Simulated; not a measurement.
# Ti2Si4, HSE06: a self-consistent calculation at fixed positions

Program: an electronic-structure code (development build), plane waves with its own PAW datasets. The cell is a known structure type with other elements put in, at an estimated volume. It was generated, and needn't be a real material.

## Input

Lengths are in Å, energies in eV and positions fractional. Keys for the starting density, mixing and convergence are left out.

```yaml
crystal:
  lattice:
    - [0.0, 2.43967429, 4.16830224]
    - [0.0, -2.43967429, 4.16830224]
    - [4.29925925, 2.43967429, 0.0]
  atoms:
    - { symbol: Ti, position: [0.0, 0.0, 0.0], spin: 1.0 }
    - { symbol: Ti, position: [0.25, 0.25, 0.5], spin: 1.0 }
    - { symbol: Si, position: [0.667, 0.333, 0.666] }
    - { symbol: Si, position: [0.333, 0.667, 0.334] }
    - { symbol: Si, position: [0.583, 0.917, 0.834] }
    - { symbol: Si, position: [0.917, 0.583, 0.166] }
kpoints:
  mp_grid: { grid: [5, 5, 4], shift: [0, 0, 0] }
magnetization:
  spin_polarized: true
scf:
  occupations: { method: fermi_dirac, width: 0.0132 }
hamiltonian:
  pseudopotentials: { kind: paw }
  xc: hse06
basis:
  ecutwfc: 420
```

## Result

- Free energy: -7546.3603 eV per cell, -1257.7267 eV per atom (its zero depends on the PAW datasets)
- Energy extrapolated to zero smearing: -7546.3599 eV per cell
- Valence electrons: 40
- k-points at the start of the run: 33
- Spin: collinear, with every site's spin moment under 0.01 μB

Electrons near each atom are the smooth valence density's integral over a sphere (radii in Å: Ti 1.40, Si 1.40). The spheres may overlap, only waves up to 11 Å⁻¹ are summed, and the values aren't ionic charges.

| Atom | Electrons |
|---|---|
| Ti 1 | 11.14 |
| Ti 2 | 11.14 |
| Si 3 | 3.54 |
| Si 4 | 3.54 |
| Si 5 | 3.54 |
| Si 6 | 3.54 |

Long-wave Fourier components of the smooth valence density, as its integral over the cell times exp(-iG·r), in electrons:

| h k l | d, Å | Re | Im |
|---|---|---|---|
| 0 1 0 | 3.782 | 6.83 | -6.83 |
| 0 1 -1 | 3.782 | 6.83 | 6.83 |
| 1 0 0 | 3.782 | 6.83 | -6.83 |
| 1 0 1 | 3.782 | 6.83 | 6.83 |
| 1 1 1 | 2.993 | 12.4 | 0.00 |
| 1 1 -1 | 2.993 | 12.4 | 0.00 |
| 0 1 1 | 2.369 | 6.62 | 6.62 |
| 0 1 -2 | 2.369 | 6.62 | -6.62 |
| 1 0 2 | 2.369 | 6.62 | -6.62 |
| 1 0 -1 | 2.369 | 6.62 | 6.62 |
| 1 2 0 | 2.325 | 5.30 | 5.30 |
| 1 2 -1 | 2.325 | 5.30 | -5.30 |
| 2 1 0 | 2.325 | 5.30 | 5.30 |
| 2 1 1 | 2.325 | 5.30 | -5.30 |

This state isn't known to be the ground state.
